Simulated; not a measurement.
# Sm3Pd3Hg2, PBE: a self-consistent calculation at fixed positions

Program: an electronic-structure code (development build), plane waves with its own PAW datasets. The cell is a crystal's, with a point defect. It was generated, and needn't be a real material.

## Input

Lengths are in Å, energies in eV and positions fractional. Keys for the starting density, mixing and convergence are left out.

```yaml
crystal:
  lattice:
    - [3.773516, 6.630592, -0.127629]
    - [-3.949061, 6.731943, -0.079772]
    - [-0.023925, -0.059864, 3.741633]
  atoms:
    - { symbol: Sm, position: [0.612146, 0.387109, 0.499827], spin: 5.0 }
    - { symbol: Sm, position: [0.411152, 0.001906, 0.523833], spin: 5.0 }
    - { symbol: Sm, position: [0.966621, 0.620613, 0.529767], spin: 5.0 }
    - { symbol: Pd, position: [0.988548, 0.012364, 0.499884], spin: 1.0 }
    - { symbol: Pd, position: [0.359834, 0.320346, 0.011743], spin: 1.0 }
    - { symbol: Pd, position: [0.641289, 0.666487, 0.966651], spin: 1.0 }
    - { symbol: Hg, position: [0.766489, 0.990671, 0.992892] }
    - { symbol: Hg, position: [0.005983, 0.252789, 0.982925] }
kpoints:
  mp_grid: { grid: [3, 3, 5], shift: [0.0, 0.5, 0.0] }
magnetization:
  spin_polarized: true
scf:
  occupations: { method: fermi_dirac }
hamiltonian:
  pseudopotentials: { kind: paw }
  xc: pbe
basis:
  ecutwfc: 420
```

## Result

- Free energy: -73282.9487 eV per cell, -9160.3686 eV per atom (its zero depends on the PAW datasets)
- Energy extrapolated to zero smearing: -73282.5777 eV per cell
- Valence electrons: 142
- k-points at the start of the run: 23
- Spin: collinear
- Total spin moment of the cell: about 17.7 μB

Electrons near each atom are the smooth valence density's integral over a sphere (radii in Å: Sm 1.40, Pd 1.40, Hg 1.40). The spheres may overlap, only waves up to 11 Å⁻¹ are summed, and the values aren't ionic charges. The spin moments are the program's own, from other spheres that don't overlap.

| Atom | Electrons | Spin moment, μB |
|---|---|---|
| Sm 1 | 13.83 | 5.53 |
| Sm 2 | 13.79 | 5.55 |
| Sm 3 | 13.76 | 5.59 |
| Pd 4 | 17.43 | -0.02 |
| Pd 5 | 17.31 | -0.05 |
| Pd 6 | 17.35 | -0.04 |
| Hg 7 | 18.82 | 0.01 |
| Hg 8 | 18.72 | 0.01 |

Long-wave Fourier components of the smooth valence density, as its integral over the cell times exp(-iG·r), in electrons:

| h k l | d, Å | Re | Im |
|---|---|---|---|
| 0 1 0 | 6.762 | 12.1 | -18.6 |
| 1 1 0 | 6.677 | -6.33 | -0.49 |
| 1 0 0 | 6.608 | 6.70 | 23.0 |
| 1 2 0 | 3.901 | 11.6 | -5.80 |
| 1 -1 0 | 3.860 | 29.8 | 5.19 |
| 2 1 0 | 3.813 | 10.6 | 9.02 |
| 0 0 1 | 3.740 | 11.2 | 7.55 |
| 0 2 0 | 3.381 | 9.70 | -1.36 |
| 2 2 0 | 3.338 | -13.4 | 1.31 |
| 1 1 -1 | 3.308 | -19.7 | 3.32 |
| 2 0 0 | 3.304 | 22.1 | 6.62 |
| 1 0 -1 | 3.293 | -4.47 | 7.62 |
| 0 1 -1 | 3.279 | -3.32 | -12.0 |
| 0 1 1 | 3.267 | -9.08 | -12.4 |

This state isn't known to be the ground state. An open f shell has many self-consistent states, and a run often ends in a higher one.
